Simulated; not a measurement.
# O4CuPr2, PBE: a self-consistent calculation at fixed positions

Program: an electronic-structure code (development build), plane waves with its own PAW datasets. The cell is disordered. It was generated, and needn't be a real material.

## Input

Lengths are in Å, energies in eV and positions fractional. Keys for the starting density, mixing and convergence are left out.

```yaml
crystal:
  lattice:
    - [5.331805, 0.801426, -0.780025]
    - [-0.798856, 4.774357, 0.370075]
    - [1.177142, 0.589217, 3.859911]
  atoms:
    - { symbol: O, position: [0.339382, 0.700317, 0.05644] }
    - { symbol: O, position: [0.143079, 0.428842, 0.254385] }
    - { symbol: O, position: [0.898334, 0.195476, 0.33526] }
    - { symbol: O, position: [0.968218, 0.919852, 0.680553] }
    - { symbol: Cu, position: [0.974409, 0.810107, 0.195274] }
    - { symbol: Pr, position: [0.431226, 0.994816, 0.477915] }
    - { symbol: Pr, position: [0.747021, 0.442386, 0.819505] }
kpoints:
  mp_grid: { grid: [4, 4, 5], shift: [0.0, 0.0, 0.5] }
magnetization:
  spin_polarized: false
scf:
  occupations: { method: fermi_dirac }
  lower_state_search: "off"
hamiltonian:
  pseudopotentials: { kind: paw }
  xc: pbe
basis:
  ecutwfc: 420
```

## Result

- Free energy: -22759.3628 eV per cell, -3251.3375 eV per atom (its zero depends on the PAW datasets)
- Energy extrapolated to zero smearing: -22758.9567 eV per cell
- Valence electrons: 69
- k-points at the start of the run: 42
- Spin: not polarised

Electrons near each atom are the smooth valence density's integral over a sphere (radii in Å: O 0.95, Cu 1.40, Pr 1.40). The spheres may overlap, only waves up to 11 Å⁻¹ are summed, and the values aren't ionic charges.

| Atom | Electrons |
|---|---|
| O 1 | 5.60 |
| O 2 | 5.52 |
| O 3 | 5.61 |
| O 4 | 5.59 |
| Cu 5 | 18.86 |
| Pr 6 | 10.44 |
| Pr 7 | 10.45 |

Long-wave Fourier components of the smooth valence density, as its integral over the cell times exp(-iG·r), in electrons:

| h k l | d, Å | Re | Im |
|---|---|---|---|
| 1 0 0 | 5.362 | 18.4 | 3.90 |
| 0 1 0 | 4.779 | 6.87 | 13.3 |
| 0 0 1 | 3.959 | 0.98 | -15.8 |
| 1 -1 0 | 3.673 | -1.92 | -11.4 |
| 1 0 1 | 3.490 | -2.91 | -13.7 |
| 1 1 0 | 3.471 | 7.79 | 7.09 |
| 0 1 1 | 3.348 | -1.76 | 4.64 |
| 1 1 1 | 2.989 | 22.2 | 6.04 |
| 1 0 -1 | 2.947 | 10.0 | 14.0 |
| 0 1 -1 | 2.817 | -17.0 | 12.1 |
| 1 -1 -1 | 2.711 | 0.44 | -1.47 |
| 2 0 0 | 2.681 | 13.6 | 13.0 |
| 1 -1 1 | 2.675 | 4.65 | -3.77 |
| 2 0 1 | 2.426 | 0.40 | -12.7 |

This state isn't known to be the ground state.
